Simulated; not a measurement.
# La2O2Se, r2SCAN: a self-consistent calculation at fixed positions

Program: an electronic-structure code (development build), plane waves with its own PAW datasets. The cell is a known structure type with other elements put in, then strained and with its atoms displaced. It was generated, and needn't be a real material.

## Input

Lengths are in Å, energies in eV and positions fractional. Keys for the starting density, mixing and convergence are left out.

```yaml
crystal:
  lattice:
    - [-0.001447, 4.126991, 0.010815]
    - [4.137372, -0.001447, -0.020564]
    - [2.100661, 2.045575, -6.621286]
  atoms:
    - { symbol: La, position: [0.348905, 0.347674, 0.298916] }
    - { symbol: La, position: [0.664305, 0.699728, 0.68789] }
    - { symbol: O, position: [0.747072, 0.264626, 0.498801] }
    - { symbol: O, position: [0.259816, 0.76176, 0.485523] }
    - { symbol: Se, position: [0.978884, 0.015538, 0.997412] }
kpoints:
  mp_grid: { grid: [5, 5, 3], shift: [0.0, 0.0, 0.0] }
magnetization:
  spin_polarized: false
scf:
  occupations: { method: tetrahedron }
  lower_state_search: "off"
hamiltonian:
  pseudopotentials: { kind: paw }
  xc: r2scan
basis:
  ecutwfc: 500
```

## Result

- Free energy: -19156.0842 eV per cell, -3831.2168 eV per atom (its zero depends on the PAW datasets)
- Valence electrons: 50
- k-points at the start of the run: 38
- Spin: not polarised

Electrons near each atom are the smooth valence density's integral over a sphere (radii in Å: La 1.40, O 0.95, Se 1.40). The spheres may overlap, only waves up to 11 Å⁻¹ are summed, and the values aren't ionic charges.

| Atom | Electrons |
|---|---|
| La 1 | 8.13 |
| La 2 | 8.14 |
| O 3 | 5.70 |
| O 4 | 5.70 |
| Se 5 | 15.00 |

Long-wave Fourier components of the smooth valence density, as the integral over the cell of the density times exp(-iG·r), in electrons:

| h k l | d, Å | Re | Im |
|---|---|---|---|
| 0 0 1 | 6.616 | -2.65 | -0.58 |
| 0 1 1 | 3.960 | 5.40 | -0.21 |
| 1 0 0 | 3.946 | 5.94 | 1.97 |
| 0 1 0 | 3.938 | 7.54 | -0.47 |
| 1 0 1 | 3.934 | 5.72 | 1.91 |
| 0 0 2 | 3.308 | 14.2 | 0.74 |
| 0 1 2 | 3.033 | 17.7 | -1.21 |
| 1 0 -1 | 3.021 | 19.6 | 0.57 |
| 1 0 2 | 3.006 | 18.9 | 2.16 |
| 0 1 -1 | 3.003 | 18.4 | -2.71 |
| 1 -1 0 | 2.923 | 8.98 | 2.71 |
| 1 1 1 | 2.921 | 9.12 | -0.07 |
| 1 -1 -1 | 2.684 | 16.7 | 2.13 |
| 1 1 2 | 2.675 | 17.3 | 0.75 |

This state isn't known to be the ground state.
